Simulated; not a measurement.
# Re, PBE: a self-consistent calculation at fixed positions

Program: an electronic-structure code (development build), plane waves with its own PAW datasets. The system is an isolated atom, molecule or cluster in a periodic box.

## Input

Lengths are in Å, energies in eV and positions fractional. Keys for the starting density, mixing and convergence are left out.

```yaml
crystal:
  lattice:
    - [10.6669, 0.0, 0.0]
    - [0.0, 10.908858, 0.0]
    - [0.0, 0.0, 10.568754]
  atoms:
    - { symbol: Re, position: [0.5, 0.5, 0.5], spin: 5.0 }
kpoints:
  mp_grid: { grid: [1, 1, 1], shift: [0.0, 0.0, 0.0] }
magnetization:
  spin_polarized: true
scf:
  occupations: { method: gaussian, width: 0.0361 }
hamiltonian:
  pseudopotentials: { kind: paw }
  xc: pbe
basis:
  ecutwfc: 420
```

## Result

- Free energy: -10860.2371 eV per cell, -10860.2371 eV per atom (its zero depends on the PAW datasets)
- Energy extrapolated to zero smearing: -10860.2371 eV per cell
- Valence electrons: 15
- k-points at the start of the run: 1
- Spin: collinear
- Total spin moment of the cell: about 5.0 μB

Electrons near each atom are the smooth valence density's integral over a sphere (radii in Å: Re 1.40). The spheres may overlap, only waves up to 11 Å⁻¹ are summed, and the values aren't ionic charges. The spin moments are the program's own, from other spheres that don't overlap.

| Atom | Electrons | Spin moment, μB |
|---|---|---|
| Re 1 | 12.91 | 5.00 |

Long-wave Fourier components of the smooth valence density, as its integral over the cell times exp(-iG·r), in electrons:

| h k l | d, Å | Re | Im |
|---|---|---|---|
| 0 1 0 | 10.909 | -14.2 | 0.00 |
| 1 0 0 | 10.667 | -14.1 | 0.00 |
| 0 0 1 | 10.569 | -14.1 | 0.00 |
| 1 1 0 | 7.627 | 13.4 | 0.00 |
| 1 -1 0 | 7.627 | 13.4 | 0.00 |
| 0 1 1 | 7.591 | 13.4 | 0.00 |
| 0 1 -1 | 7.591 | 13.4 | 0.00 |
| 1 0 1 | 7.508 | 13.3 | 0.00 |
| 1 0 -1 | 7.508 | 13.3 | 0.00 |
| 1 1 1 | 6.185 | -12.7 | 0.00 |
| 1 1 -1 | 6.185 | -12.7 | 0.00 |
| 1 -1 1 | 6.185 | -12.7 | 0.00 |
| 1 -1 -1 | 6.185 | -12.7 | 0.00 |
| 0 2 0 | 5.454 | 12.1 | 0.00 |

This state isn't known to be the ground state.
